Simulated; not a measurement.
# Gd2Pd2As2, PBE +U: a self-consistent calculation at fixed positions

Program: an electronic-structure code (development build), plane waves with its own PAW datasets. The cell is a known structure type with other elements put in, then strained and with its atoms displaced. It was generated, and needn't be a real material.

## Input

Lengths are in Å, energies in eV and positions fractional. Keys for the starting density, mixing and convergence are left out.

```yaml
crystal:
  lattice:
    - [2.169098, 3.704998, -0.018947]
    - [-2.161614, 3.700677, -0.00151]
    - [-0.031727, -0.02149, 7.833805]
  atoms:
    - { symbol: Gd, position: [0.002362, 0.017198, 0.50149] }
    - { symbol: Gd, position: [0.046528, 0.932372, 0.008293] }
    - { symbol: Pd, position: [0.671694, 0.709892, 0.770149] }
    - { symbol: Pd, position: [0.32589, 0.325361, 0.24671] }
    - { symbol: As, position: [0.370837, 0.304268, 0.764938] }
    - { symbol: As, position: [0.682123, 0.680655, 0.246878] }
kpoints:
  mp_grid: { grid: [5, 5, 3], shift: [0.5, 0.0, 0.0] }
magnetization:
  spin_polarized: false
scf:
  occupations: { method: fermi_dirac }
hamiltonian:
  pseudopotentials: { kind: paw }
  xc: pbe
  hubbard:
    projectors: all-electron-ortho-atomic
    sites: [{ species: As, l: p, u_eff: 2.03 }]
basis:
  ecutwfc: 420
```

## Result

- Free energy: -42311.9044 eV per cell, -7051.9841 eV per atom (its zero depends on the PAW datasets)
- Energy extrapolated to zero smearing: -42311.0369 eV per cell
- Valence electrons: 102
- k-points at the start of the run: 38
- Spin: not polarised

Electrons near each atom are the smooth valence density's integral over a sphere (radii in Å: Gd 1.40, Pd 1.40, As 1.40). The spheres may overlap, only waves up to 11 Å⁻¹ are summed, and the values aren't ionic charges.

| Atom | Electrons |
|---|---|
| Gd 1 | 15.77 |
| Gd 2 | 15.86 |
| Pd 3 | 17.55 |
| Pd 4 | 17.50 |
| As 5 | 14.43 |
| As 6 | 14.38 |

Eigenvalues of the Hubbard occupation matrices (for one spin):

- As 5 4p: 0.66 0.68 0.69
- As 6 4p: 0.66 0.68 0.69

Long-wave Fourier components of the smooth valence density, as its integral over the cell times exp(-iG·r), in electrons:

| h k l | d, Å | Re | Im |
|---|---|---|---|
| 0 0 1 | 7.833 | 4.06 | -0.89 |
| 0 0 2 | 3.917 | -25.0 | 3.06 |
| 1 0 0 | 3.742 | -1.05 | -1.74 |
| 0 1 0 | 3.735 | 5.35 | 4.46 |
| 1 1 0 | 3.703 | -5.97 | 3.49 |
| 1 0 -1 | 3.389 | 2.68 | 1.04 |
| 0 1 1 | 3.377 | -5.13 | 9.78 |
| 0 1 -1 | 3.366 | 1.30 | 3.38 |
| 1 0 1 | 3.364 | -6.96 | -6.07 |
| 1 1 -1 | 3.355 | -2.96 | 3.02 |
| 1 1 1 | 3.341 | -0.93 | 2.59 |
| 1 0 -2 | 2.719 | 40.2 | -1.11 |
| 0 1 2 | 2.709 | 32.0 | 0.56 |
| 1 1 -2 | 2.698 | 42.4 | 0.72 |

This state isn't known to be the ground state.
